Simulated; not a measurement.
# O8S4, a composed functional: a self-consistent calculation at fixed positions

Program: an electronic-structure code (development build), plane waves with its own PAW datasets. The cell is a known structure type with other elements put in, then strained and with its atoms displaced. It was generated, and needn't be a real material.

## Input

Lengths are in Å, energies in eV and positions fractional. Keys for the starting density, mixing and convergence are left out.

```yaml
crystal:
  lattice:
    - [4.701369, 0.003203, 0.005742]
    - [0.002823, 4.162641, -0.003169]
    - [0.008525, -0.005338, 7.000789]
  atoms:
    - { symbol: O, position: [0.27492, 0.158482, 0.865896] }
    - { symbol: O, position: [0.751609, 0.849763, 0.333959] }
    - { symbol: O, position: [0.738219, 0.15368, 0.830096] }
    - { symbol: O, position: [0.259325, 0.83555, 0.33734] }
    - { symbol: O, position: [0.492247, 0.618604, 0.953085] }
    - { symbol: O, position: [0.503617, 0.381342, 0.472744] }
    - { symbol: O, position: [0.019458, 0.765491, 0.674255] }
    - { symbol: O, position: [0.001788, 0.232252, 0.170757] }
    - { symbol: S, position: [0.498352, 0.250878, 0.995495] }
    - { symbol: S, position: [0.519233, 0.748532, 0.504395] }
    - { symbol: S, position: [0.986058, 0.130859, 0.368947] }
    - { symbol: S, position: [0.000537, 0.889827, 0.868334] }
kpoints:
  mp_grid: { grid: [4, 4, 3], shift: [0.0, 0.0, 0.0] }
magnetization:
  spin_polarized: false
scf:
  occupations: { method: cold, width: 0.0133 }
  lower_state_search: "off"
hamiltonian:
  pseudopotentials: { kind: paw }
  xc: { exchange: r2scan, correlation: pbe }
basis:
  ecutwfc: 500
```

## Result

- Free energy: -8159.6041 eV per cell, -679.9670 eV per atom (its zero depends on the PAW datasets)
- Energy extrapolated to zero smearing: -8159.6041 eV per cell
- Valence electrons: 72
- k-points at the start of the run: 26
- Spin: not polarised

Electrons near each atom are the smooth valence density's integral over a sphere (radii in Å: O 0.95, S 1.32). The spheres may overlap, only waves up to 11 Å⁻¹ are summed, and the values aren't ionic charges.

| Atom | Electrons |
|---|---|
| O 1 | 6.16 |
| O 2 | 5.94 |
| O 3 | 5.92 |
| O 4 | 5.77 |
| O 5 | 5.84 |
| O 6 | 5.83 |
| O 7 | 5.97 |
| O 8 | 5.98 |
| S 9 | 7.88 |
| S 10 | 6.80 |
| S 11 | 7.26 |
| S 12 | 7.26 |

Long-wave Fourier components of the smooth valence density, as its integral over the cell times exp(-iG·r), in electrons:

| h k l | d, Å | Re | Im |
|---|---|---|---|
| 0 0 1 | 7.001 | 0.67 | 0.44 |
| 1 0 0 | 4.701 | -1.60 | -0.05 |
| 0 1 0 | 4.163 | 9.69 | -0.25 |
| 1 0 1 | 3.907 | -0.26 | -2.95 |
| 1 0 -1 | 3.898 | -0.50 | 0.00 |
| 0 1 -1 | 3.580 | 0.41 | -9.26 |
| 0 1 1 | 3.575 | 0.92 | -10.3 |
| 0 0 2 | 3.500 | 0.83 | 18.9 |
| 1 1 0 | 3.119 | 11.1 | 1.16 |
| 1 -1 0 | 3.115 | 9.52 | 0.19 |
| 1 1 1 | 2.849 | -10.1 | -2.27 |
| 1 -1 1 | 2.849 | 9.63 | 1.96 |
| 1 1 -1 | 2.848 | 7.92 | -3.95 |
| 1 -1 -1 | 2.843 | -8.19 | 3.02 |

This state isn't known to be the ground state.
